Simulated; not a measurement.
# Sm4As3Te4, PBE: a self-consistent calculation at fixed positions

Program: an electronic-structure code (development build), plane waves with its own PAW datasets. The cell is a crystal's, with a point defect. It was generated, and needn't be a real material.

## Input

Lengths are in Å, energies in eV and positions fractional. Keys for the starting density, mixing and convergence are left out.

```yaml
crystal:
  lattice:
    - [7.937666, 0.045962, -0.039141]
    - [0.024629, 4.019912, 0.034666]
    - [-0.051333, 0.084846, 10.216719]
  atoms:
    - { symbol: Sm, position: [0.236536, 0.283392, 0.339345] }
    - { symbol: Sm, position: [0.263825, 0.780401, 0.832474] }
    - { symbol: Sm, position: [0.745314, 0.286167, 0.15309] }
    - { symbol: Sm, position: [0.803767, 0.752127, 0.636064] }
    - { symbol: As, position: [0.098764, 0.341652, 0.027581] }
    - { symbol: As, position: [0.421188, 0.70733, 0.524473] }
    - { symbol: As, position: [0.897611, 0.746654, 0.962203] }
    - { symbol: Te, position: [0.082729, 0.276165, 0.652661] }
    - { symbol: Te, position: [0.392998, 0.699898, 0.143373] }
    - { symbol: Te, position: [0.586764, 0.218551, 0.851305] }
    - { symbol: Te, position: [0.915162, 0.719369, 0.345476] }
kpoints:
  mp_grid: { grid: [3, 5, 2], shift: [0.0, 0.0, 0.0] }
magnetization:
  spin_polarized: false
scf:
  occupations: { method: gaussian, width: 0.0295 }
  lower_state_search: "off"
hamiltonian:
  pseudopotentials: { kind: paw }
  xc: pbe
basis:
  ecutwfc: 420
```

## Result

- Free energy: -75457.6708 eV per cell, -6859.7883 eV per atom (its zero depends on the PAW datasets)
- Energy extrapolated to zero smearing: -75457.6549 eV per cell
- Valence electrons: 173
- k-points at the start of the run: 16
- Spin: not polarised

Electrons near each atom are the smooth valence density's integral over a sphere (radii in Å: Sm 1.40, As 1.40, Te 1.40). The spheres may overlap, only waves up to 11 Å⁻¹ are summed, and the values aren't ionic charges.

| Atom | Electrons |
|---|---|
| Sm 1 | 13.68 |
| Sm 2 | 13.68 |
| Sm 3 | 13.68 |
| Sm 4 | 13.67 |
| As 5 | 14.05 |
| As 6 | 13.79 |
| As 7 | 14.04 |
| Te 8 | 14.24 |
| Te 9 | 14.18 |
| Te 10 | 14.11 |
| Te 11 | 14.24 |

Long-wave Fourier components of the smooth valence density, as its integral over the cell times exp(-iG·r), in electrons:

| h k l | d, Å | Re | Im |
|---|---|---|---|
| 0 0 1 | 10.215 | 13.3 | 2.69 |
| 1 0 0 | 7.937 | 15.9 | -8.54 |
| 1 0 -1 | 6.298 | 2.84 | 5.87 |
| 1 0 1 | 6.237 | -0.39 | 4.74 |
| 0 0 2 | 5.108 | 2.03 | -4.72 |
| 1 0 -2 | 4.315 | -4.08 | -0.76 |
| 1 0 2 | 4.276 | 14.2 | -0.62 |
| 0 1 0 | 4.019 | -17.9 | 13.3 |
| 2 0 0 | 3.969 | -7.51 | 17.4 |
| 0 1 1 | 3.762 | -5.67 | -0.30 |
| 0 1 -1 | 3.719 | 3.19 | -22.1 |
| 2 0 -1 | 3.712 | -19.5 | -17.0 |
| 2 0 1 | 3.687 | 16.5 | -5.62 |
| 1 1 0 | 3.603 | -10.8 | 0.51 |

This state isn't known to be the ground state.
